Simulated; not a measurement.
# O3LaV, r2SCAN +U: a self-consistent calculation at fixed positions

Program: an electronic-structure code (development build), plane waves with its own PAW datasets. The cell is a slab in vacuum. It was generated, and needn't be a real material.

## Input

Lengths are in Å, energies in eV and positions fractional. Keys for the starting density, mixing and convergence are left out.

```yaml
crystal:
  lattice:
    - [3.858295, 0.0, 0.0]
    - [0.023796, -3.943755, 0.0]
    - [0.0, 0.0, 19.14099534]
  atoms:
    - { symbol: O, position: [0.006468, 0.517108, 0.45130355] }
    - { symbol: O, position: [0.455064, 0.479515, 0.55592696] }
    - { symbol: O, position: [0.491028, 0.991769, 0.45009503] }
    - { symbol: La, position: [0.02617, 0.992746, 0.54846773] }
    - { symbol: V, position: [0.520681, 0.484746, 0.44407304] }
kpoints:
  mp_grid: { grid: [5, 5, 1], shift: [0.5, 0.0, 0.0] }
magnetization:
  spin_polarized: true
scf:
  occupations: { method: methfessel_paxton, width: 0.2856 }
hamiltonian:
  pseudopotentials: { kind: paw }
  xc: r2scan
  hubbard:
    projectors: all-electron-ortho-atomic
    sites: [{ species: V, l: d, u_eff: 5.8 }]
efield:
  axis: 3
  dipole_correction: true
basis:
  ecutwfc: 500
```

## Result

- Free energy: -10889.7438 eV per cell, -2177.9488 eV per atom (its zero depends on the PAW datasets)
- Energy extrapolated to zero smearing: -10889.7442 eV per cell
- Valence electrons: 42
- k-points at the start of the run: 13
- Spin: collinear
- Total spin moment of the cell: about 2.0 μB

Electrons near each atom are the smooth valence density's integral over a sphere (radii in Å: O 0.95, La 1.40, V 1.40). The spheres may overlap, only waves up to 11 Å⁻¹ are summed, and the values aren't ionic charges. The spin moments are the program's own, from other spheres that don't overlap.

| Atom | Electrons | Spin moment, μB |
|---|---|---|
| O 1 | 5.77 | -0.02 |
| O 2 | 5.62 | 0.00 |
| O 3 | 5.74 | -0.03 |
| La 4 | 8.07 | 0.01 |
| V 5 | 12.58 | 1.51 |

Eigenvalues of the Hubbard occupation matrices (spin up; spin down):

- V 5 3d: 0.12 0.13 0.29 0.99 0.99; 0.05 0.06 0.10 0.11 0.23

Long-wave Fourier components of the smooth valence density, as its integral over the cell times exp(-iG·r), in electrons:

| h k l | d, Å | Re | Im |
|---|---|---|---|
| 0 0 1 | 19.141 | -39.2 | -2.86 |
| 0 0 2 | 9.570 | 31.6 | 5.45 |
| 0 0 3 | 6.380 | -20.7 | -7.49 |
| 0 0 4 | 4.785 | 8.71 | 8.69 |
| 0 1 0 | 3.944 | -8.96 | -0.50 |
| 0 1 1 | 3.863 | 8.44 | 3.37 |
| 0 1 -1 | 3.863 | 8.21 | -2.47 |
| 1 0 0 | 3.858 | -8.81 | -1.69 |
| 0 0 5 | 3.828 | 2.26 | -8.90 |
| 1 0 1 | 3.782 | 9.19 | 4.55 |
| 1 0 -1 | 3.782 | 7.14 | -1.40 |
| 0 1 2 | 3.646 | -6.74 | -5.66 |
| 0 1 -2 | 3.646 | -6.31 | 5.02 |
| 1 0 2 | 3.578 | -8.21 | -6.70 |

This state isn't known to be the ground state.
